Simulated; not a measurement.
# TlPd3, HSE06: a self-consistent calculation at fixed positions

Program: an electronic-structure code (development build), plane waves with its own PAW datasets. The cell matches entry 1522856 of the Crystallography Open Database, at 1.041 times its volume per atom.

## Input

Lengths are in Å, energies in eV and positions fractional. Keys for the starting density, mixing and convergence are left out.

```yaml
crystal:
  lattice:
    - [0.0, 4.201545, 0.0]
    - [4.201545, 0.0, 0.0]
    - [2.100772, 2.100772, -3.798719]
  atoms:
    - { symbol: Tl, position: [0.0, 0.0, 0.0] }
    - { symbol: Pd, position: [0.75, 0.25, 0.5] }
    - { symbol: Pd, position: [0.25, 0.75, 0.5] }
    - { symbol: Pd, position: [0.5, 0.5, 0.0] }
kpoints:
  mp_grid: { grid: [3, 3, 3], shift: [0, 0, 0] }
magnetization:
  spin_polarized: false
scf:
  occupations: { method: fermi_dirac }
hamiltonian:
  pseudopotentials: { kind: paw }
  xc: hse06
basis:
  ecutwfc: 420
```

## Result

The hybrid ran on the mesh above. Its free energy and density were then corrected to a 5×5×5 mesh, by adding the change that a PBE run showed between the two meshes.

- Free energy: -32374.9363 eV per cell, -8093.7341 eV per atom (its zero depends on the PAW datasets)
- Valence electrons: 67
- k-points at the start of the run: 6
- Spin: not polarised

Electrons near each atom are the smooth valence density's integral over a sphere (radii in Å: Tl 1.40, Pd 1.40). The spheres may overlap, only waves up to 11 Å⁻¹ are summed, and the values aren't ionic charges.

| Atom | Electrons |
|---|---|
| Tl 1 | 11.40 |
| Pd 2 | 17.33 |
| Pd 3 | 17.33 |
| Pd 4 | 17.32 |

Long-wave Fourier components of the smooth valence density, as its integral over the cell times exp(-iG·r), in electrons:

| h k l | d, Å | Re | Im |
|---|---|---|---|
| 0 0 1 | 3.799 | -5.13 | 0.00 |
| 0 1 0 | 3.677 | -5.09 | 0.00 |
| 0 1 1 | 3.677 | -5.09 | 0.00 |
| 1 0 0 | 3.677 | -5.09 | 0.00 |
| 1 0 1 | 3.677 | -5.09 | 0.00 |
| 1 1 1 | 2.971 | -4.77 | 0.00 |
| 1 -1 0 | 2.971 | -4.77 | 0.00 |
| 1 1 0 | 2.340 | 32.5 | 0.00 |
| 1 1 2 | 2.340 | 32.5 | 0.00 |
| 1 -1 1 | 2.340 | 32.5 | 0.00 |
| 1 -1 -1 | 2.340 | 32.5 | 0.00 |
| 0 1 2 | 2.169 | -3.93 | 0.00 |
| 0 1 -1 | 2.169 | -3.93 | 0.00 |
| 1 0 2 | 2.169 | -3.93 | 0.00 |

This state isn't known to be the ground state.
